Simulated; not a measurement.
# Ni2YbSi2, PBE +U: a self-consistent calculation at fixed positions

Program: an electronic-structure code (development build), plane waves with its own PAW datasets. The cell is a known structure type with other elements put in, then strained and with its atoms displaced. It was generated, and needn't be a real material.

## Input

Lengths are in Å, energies in eV and positions fractional. Keys for the starting density, mixing and convergence are left out.

```yaml
crystal:
  lattice:
    - [-0.039161, 4.16399, 0.049784]
    - [4.037347, -0.039161, -0.002949]
    - [2.002469, 2.005425, -4.625204]
  atoms:
    - { symbol: Ni, position: [0.75151, 0.233504, 0.532905] }
    - { symbol: Ni, position: [0.267376, 0.725779, 0.563284] }
    - { symbol: Yb, position: [0.045319, 0.961222, 0.988508] }
    - { symbol: Si, position: [0.403427, 0.42226, 0.231894] }
    - { symbol: Si, position: [0.671507, 0.570788, 0.751672] }
kpoints:
  mp_grid: { grid: [5, 5, 4], shift: [0.5, 0.5, 0.0] }
magnetization:
  spin_polarized: true
  magnetic_field: -166.46
scf:
  occupations: { method: fermi_dirac, width: 0.0104 }
hamiltonian:
  pseudopotentials: { kind: paw }
  xc: pbe
  hubbard:
    projectors: all-electron-ortho-atomic
    sites:
      - { species: Ni, l: d, u_eff: 2.44 }
      - { species: Yb, l: f, u_eff: 7.12 }
basis:
  ecutwfc: 420
```

## Result

- Free energy: -26745.4003 eV per cell, -5349.0801 eV per atom (its zero depends on the PAW datasets)
- Energy extrapolated to zero smearing: -26745.3997 eV per cell
- Valence electrons: 68
- k-points at the start of the run: 51
- Spin: collinear
- Total spin moment of the cell: about -0.1 μB

Electrons near each atom are the smooth valence density's integral over a sphere (radii in Å: Ni 1.38, Yb 1.40, Si 1.40). The spheres may overlap, only waves up to 11 Å⁻¹ are summed, and the values aren't ionic charges. The spin moments are the program's own, from other spheres that don't overlap.

| Atom | Electrons | Spin moment, μB |
|---|---|---|
| Ni 1 | 17.91 | -0.02 |
| Ni 2 | 17.87 | -0.02 |
| Yb 3 | 22.22 | 0.00 |
| Si 4 | 3.48 | 0.00 |
| Si 5 | 4.02 | 0.00 |

Long-wave Fourier components of the smooth valence density, as its integral over the cell times exp(-iG·r), in electrons:

| h k l | d, Å | Re | Im |
|---|---|---|---|
| 0 0 1 | 4.648 | -9.89 | 10.9 |
| 1 0 0 | 3.834 | 14.1 | -4.58 |
| 1 0 1 | 3.765 | 19.4 | -4.95 |
| 0 1 1 | 3.704 | 13.7 | 5.96 |
| 0 1 0 | 3.701 | 14.0 | 4.31 |
| 1 -1 0 | 2.926 | -10.6 | -3.71 |
| 1 1 1 | 2.871 | -7.92 | 6.38 |
| 1 0 -1 | 2.515 | 13.4 | -5.60 |
| 1 -1 -1 | 2.496 | 36.2 | -5.32 |
| 1 1 0 | 2.460 | 39.1 | 0.99 |
| 0 1 2 | 2.459 | 17.7 | 3.72 |
| 1 0 2 | 2.457 | 10.2 | 1.51 |
| 0 1 -1 | 2.457 | 17.2 | 3.71 |
| 1 -1 1 | 2.456 | 34.6 | -17.7 |

This state isn't known to be the ground state.
